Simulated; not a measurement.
# K2Sc2S4, a composed functional: a self-consistent calculation at fixed positions

Program: an electronic-structure code (development build), plane waves with its own PAW datasets. The cell is a slab in vacuum. It was generated, and needn't be a real material.

## Input

Lengths are in Å, energies in eV and positions fractional. Keys for the starting density, mixing and convergence are left out.

```yaml
crystal:
  lattice:
    - [7.387481, 0.0, 0.0]
    - [1.045897, -3.673891, 0.0]
    - [0.0, 0.0, 22.49393225]
  atoms:
    - { symbol: K, position: [0.927595, 0.755469, 0.48610576] }
    - { symbol: K, position: [0.935507, 0.226958, 0.62212032] }
    - { symbol: Sc, position: [0.488658, 0.331347, 0.40496238] }
    - { symbol: Sc, position: [0.459065, 0.961096, 0.55832038] }
    - { symbol: S, position: [0.662137, 0.778911, 0.37787968] }
    - { symbol: S, position: [0.644155, 0.302058, 0.52253727] }
    - { symbol: S, position: [0.248609, 0.975801, 0.46342562] }
    - { symbol: S, position: [0.203178, 0.509341, 0.59329552] }
kpoints:
  mp_grid: { grid: [3, 5, 1], shift: [0.0, 0.5, 0.0] }
magnetization:
  spin_polarized: false
scf:
  occupations: { method: fermi_dirac }
  lower_state_search: "off"
hamiltonian:
  pseudopotentials: { kind: paw }
  xc: { exchange: { rpbe: 0.72, rpw86: 0.28 }, correlation: lyp }
efield:
  axis: 3
  dipole_correction: true
basis:
  ecutwfc: 420
```

## Result

- Free energy: -11034.0510 eV per cell, -1379.2564 eV per atom (its zero depends on the PAW datasets)
- Energy extrapolated to zero smearing: -11034.0493 eV per cell
- Valence electrons: 64
- k-points at the start of the run: 8
- Spin: not polarised

Electrons near each atom are the smooth valence density's integral over a sphere (radii in Å: K 1.40, Sc 1.40, S 1.32). The spheres may overlap, only waves up to 11 Å⁻¹ are summed, and the values aren't ionic charges.

| Atom | Electrons |
|---|---|
| K 1 | 7.97 |
| K 2 | 7.94 |
| Sc 3 | 9.58 |
| Sc 4 | 9.63 |
| S 5 | 5.45 |
| S 6 | 5.54 |
| S 7 | 5.32 |
| S 8 | 5.37 |

Long-wave Fourier components of the smooth valence density, as its integral over the cell times exp(-iG·r), in electrons:

| h k l | d, Å | Re | Im |
|---|---|---|---|
| 0 0 1 | 22.494 | -55.2 | 1.76 |
| 0 0 2 | 11.247 | 33.4 | -2.92 |
| 0 0 3 | 7.498 | -9.24 | 3.19 |
| 1 0 0 | 7.105 | -9.00 | 1.47 |
| 1 0 1 | 6.775 | 11.2 | 7.98 |
| 1 0 -1 | 6.775 | 5.01 | -9.18 |
| 1 0 2 | 6.007 | -9.84 | -12.4 |
| 1 0 -2 | 6.007 | -1.25 | 10.2 |
| 0 0 4 | 5.623 | -7.14 | -2.70 |
| 1 0 3 | 5.157 | 4.43 | 7.97 |
| 1 0 -3 | 5.157 | -1.55 | -4.39 |
| 0 0 5 | 4.499 | 11.7 | 1.98 |
| 1 0 4 | 4.410 | 3.41 | 4.01 |
| 1 0 -4 | 4.410 | 3.82 | -4.31 |

This state isn't known to be the ground state.
